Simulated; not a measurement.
# Eu2Os3B5, PBE: a self-consistent calculation at fixed positions

Program: an electronic-structure code (development build), plane waves with its own PAW datasets. The cell is strained, with displaced atoms. It was generated, and needn't be a real material.

## Input

Lengths are in Å, energies in eV and positions fractional. Keys for the starting density, mixing and convergence are left out.

```yaml
crystal:
  lattice:
    - [-0.019522, 4.176144, -0.037963]
    - [0.594664, -2.14071, 5.380229]
    - [6.832141, -2.119866, -0.081787]
  atoms:
    - { symbol: Eu, position: [0.057679, 0.438412, 0.232237] }
    - { symbol: Eu, position: [0.380629, 0.553235, 0.756008] }
    - { symbol: Os, position: [0.874034, 0.873907, 0.402244] }
    - { symbol: Os, position: [0.603031, 0.131074, 0.603318] }
    - { symbol: B, position: [0.465802, 0.067256, 0.88254] }
    - { symbol: B, position: [0.529736, 0.939124, 0.122763] }
    - { symbol: Os, position: [0.988972, 0.003744, 0.002234] }
    - { symbol: B, position: [0.723829, 0.497423, 0.496539] }
    - { symbol: B, position: [0.364321, 0.979033, 0.314921] }
    - { symbol: B, position: [0.072161, 0.027513, 0.688841] }
kpoints:
  mp_grid: { grid: [5, 4, 3], shift: [0.0, 0.5, 0.5] }
magnetization:
  spin_polarized: false
scf:
  occupations: { method: fermi_dirac }
  lower_state_search: "off"
hamiltonian:
  pseudopotentials: { kind: paw }
  xc: pbe
basis:
  ecutwfc: 420
```

## Result

- Free energy: -52456.8611 eV per cell, -5245.6861 eV per atom (its zero depends on the PAW datasets)
- Energy extrapolated to zero smearing: -52455.9919 eV per cell
- Valence electrons: 97
- k-points at the start of the run: 30
- Spin: not polarised

Electrons near each atom are the smooth valence density's integral over a sphere (radii in Å: Eu 1.40, Os 1.40, B 1.15). The spheres may overlap, only waves up to 11 Å⁻¹ are summed, and the values aren't ionic charges.

| Atom | Electrons |
|---|---|
| Eu 1 | 14.73 |
| Eu 2 | 14.73 |
| Os 3 | 15.14 |
| Os 4 | 15.16 |
| B 5 | 3.23 |
| B 6 | 3.23 |
| Os 7 | 14.96 |
| B 8 | 2.99 |
| B 9 | 3.05 |
| B 10 | 3.09 |

Long-wave Fourier components of the smooth valence density, as its integral over the cell times exp(-iG·r), in electrons:

| h k l | d, Å | Re | Im |
|---|---|---|---|
| 0 0 1 | 6.793 | -7.42 | 0.19 |
| 0 1 0 | 5.369 | 12.4 | -1.50 |
| 0 1 1 | 4.418 | 3.60 | -1.07 |
| 0 1 -1 | 4.032 | -2.78 | -0.23 |
| 1 -1 -1 | 3.805 | 7.85 | 2.69 |
| 1 0 0 | 3.746 | 8.88 | 3.01 |
| 1 -1 0 | 3.722 | 5.79 | 13.3 |
| 1 0 -1 | 3.694 | 5.78 | 13.4 |
| 0 0 2 | 3.397 | -5.13 | -1.96 |
| 1 -1 -2 | 3.024 | 10.6 | -32.5 |
| 0 1 2 | 3.000 | 14.8 | 1.61 |
| 1 0 1 | 2.981 | 12.0 | -32.4 |
| 1 -1 1 | 2.904 | 5.59 | 7.73 |
| 1 0 -2 | 2.903 | 6.85 | 7.73 |

This state isn't known to be the ground state.
